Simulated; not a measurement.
# PdCl4Si2, PBE: a self-consistent calculation at fixed positions

Program: an electronic-structure code (development build), plane waves with its own PAW datasets. The cell is a known structure type with other elements put in, at an estimated volume. It was generated, and needn't be a real material.

## Input

Lengths are in Å, energies in eV and positions fractional. Keys for the starting density, mixing and convergence are left out.

```yaml
crystal:
  lattice:
    - [6.832764, 0.0, 0.0]
    - [0.0, 6.832764, 0.0]
    - [0.0, 0.0, 4.084587]
  atoms:
    - { symbol: Pd, position: [0.0, 0.0, 0.0] }
    - { symbol: Cl, position: [0.2278, 0.2278, 0.0] }
    - { symbol: Cl, position: [0.7722, 0.2278, 0.0] }
    - { symbol: Cl, position: [0.7722, 0.7722, 0.0] }
    - { symbol: Cl, position: [0.2278, 0.7722, 0.0] }
    - { symbol: Si, position: [0.0, 0.5, 0.5] }
    - { symbol: Si, position: [0.5, 0.0, 0.5] }
kpoints:
  mp_grid: { grid: [3, 3, 5], shift: [0.5, 0.5, 0.0] }
magnetization:
  spin_polarized: false
scf:
  occupations: { method: methfessel_paxton, width: 0.0101 }
  lower_state_search: "off"
hamiltonian:
  pseudopotentials: { kind: paw }
  xc: pbe
basis:
  ecutwfc: 420
```

## Result

- Free energy: -12560.3230 eV per cell, -1794.3319 eV per atom (its zero depends on the PAW datasets)
- Energy extrapolated to zero smearing: -12560.3230 eV per cell
- Valence electrons: 54
- k-points at the start of the run: 9
- Spin: not polarised

Electrons near each atom are the smooth valence density's integral over a sphere (radii in Å: Pd 1.40, Cl 1.28, Si 1.40). The spheres may overlap, only waves up to 11 Å⁻¹ are summed, and the values aren't ionic charges.

| Atom | Electrons |
|---|---|
| Pd 1 | 17.80 |
| Cl 2 | 6.24 |
| Cl 3 | 6.24 |
| Cl 4 | 6.24 |
| Cl 5 | 6.24 |
| Si 6 | 2.44 |
| Si 7 | 2.44 |

Long-wave Fourier components of the smooth valence density, as its integral over the cell times exp(-iG·r), in electrons:

| h k l | d, Å | Re | Im |
|---|---|---|---|
| 0 1 0 | 6.833 | 19.7 | 0.00 |
| 1 0 0 | 6.833 | 19.7 | 0.00 |
| 1 1 0 | 4.832 | 10.9 | 0.00 |
| 1 -1 0 | 4.832 | 10.9 | 0.00 |
| 0 0 1 | 4.085 | 29.6 | 0.00 |
| 0 1 1 | 3.506 | 15.2 | 0.00 |
| 0 1 -1 | 3.506 | 15.2 | 0.00 |
| 1 0 1 | 3.506 | 15.2 | 0.00 |
| 1 0 -1 | 3.506 | 15.2 | 0.00 |
| 0 2 0 | 3.416 | -0.46 | 0.00 |
| 2 0 0 | 3.416 | -0.46 | 0.00 |
| 1 1 1 | 3.119 | 14.2 | 0.00 |
| 1 1 -1 | 3.119 | 14.2 | 0.00 |
| 1 -1 1 | 3.119 | 14.2 | 0.00 |

This state isn't known to be the ground state.
